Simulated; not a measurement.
# HgAs2O6, a composed functional: a self-consistent calculation at fixed positions

Program: an electronic-structure code (development build), plane waves with its own PAW datasets. The cell is a slab in vacuum. It was generated, and needn't be a real material.

## Input

Lengths are in Å, energies in eV and positions fractional. Keys for the starting density, mixing and convergence are left out.

```yaml
crystal:
  lattice:
    - [6.846644, 0.0, 0.0]
    - [-1.625981, -4.432448, 0.0]
    - [0.0, 0.0, 15.22845]
  atoms:
    - { symbol: Hg, position: [0.979973, 0.957856, 0.003701] }
    - { symbol: As, position: [0.164961, 0.544126, 0.157064] }
    - { symbol: As, position: [0.446988, 0.704637, 0.020971] }
    - { symbol: O, position: [0.170204, 0.46054, 0.038813] }
    - { symbol: O, position: [0.91644, 0.266585, 0.189795] }
    - { symbol: O, position: [0.036542, 0.821545, 0.121159] }
    - { symbol: O, position: [0.694707, 0.071077, 0.004438] }
    - { symbol: O, position: [0.420048, 0.787174, 0.128406] }
    - { symbol: O, position: [0.574442, 0.469164, 0.055154] }
kpoints:
  mp_grid: { grid: [3, 4, 1], shift: [0.5, 0.5, 0.0] }
magnetization:
  spin_polarized: false
scf:
  occupations: { method: gaussian, width: 0.0785 }
  lower_state_search: "off"
hamiltonian:
  pseudopotentials: { kind: paw }
  xc:
    exchange: { pbe: { weight: 1.0, kappa: 0.89, mu: 0.2053 } }
    correlation: pbesol
basis:
  ecutwfc: 420
```

## Result

- Free energy: -26914.0314 eV per cell, -2990.4479 eV per atom (its zero depends on the PAW datasets)
- Energy extrapolated to zero smearing: -26914.0104 eV per cell
- Valence electrons: 86
- k-points at the start of the run: 6
- Spin: not polarised

Electrons near each atom are the smooth valence density's integral over a sphere (radii in Å: Hg 1.40, As 1.40, O 0.95). The spheres may overlap, only waves up to 11 Å⁻¹ are summed, and the values aren't ionic charges.

| Atom | Electrons |
|---|---|
| Hg 1 | 18.57 |
| As 2 | 15.17 |
| As 3 | 15.62 |
| O 4 | 5.72 |
| O 5 | 5.40 |
| O 6 | 5.60 |
| O 7 | 5.42 |
| O 8 | 5.82 |
| O 9 | 5.56 |

Long-wave Fourier components of the smooth valence density, as its integral over the cell times exp(-iG·r), in electrons:

| h k l | d, Å | Re | Im |
|---|---|---|---|
| 0 0 1 | 15.228 | 70.0 | -32.3 |
| 0 0 2 | 7.614 | 37.3 | -39.4 |
| 1 0 0 | 6.428 | 12.9 | -11.4 |
| 1 0 1 | 5.922 | -3.13 | -14.9 |
| 1 0 -1 | 5.922 | 17.0 | 1.04 |
| 0 0 3 | 5.076 | 15.5 | -22.5 |
| 1 0 2 | 4.912 | -16.8 | -2.21 |
| 1 0 -2 | 4.912 | 9.32 | 8.30 |
| 0 1 0 | 4.432 | -2.14 | 18.7 |
| 1 -1 0 | 4.431 | 0.01 | 26.2 |
| 0 1 1 | 4.256 | 8.25 | 27.8 |
| 0 1 -1 | 4.256 | -2.97 | 7.17 |
| 1 -1 1 | 4.255 | 17.7 | 30.1 |
| 1 -1 -1 | 4.255 | -5.28 | 9.52 |

This state isn't known to be the ground state.
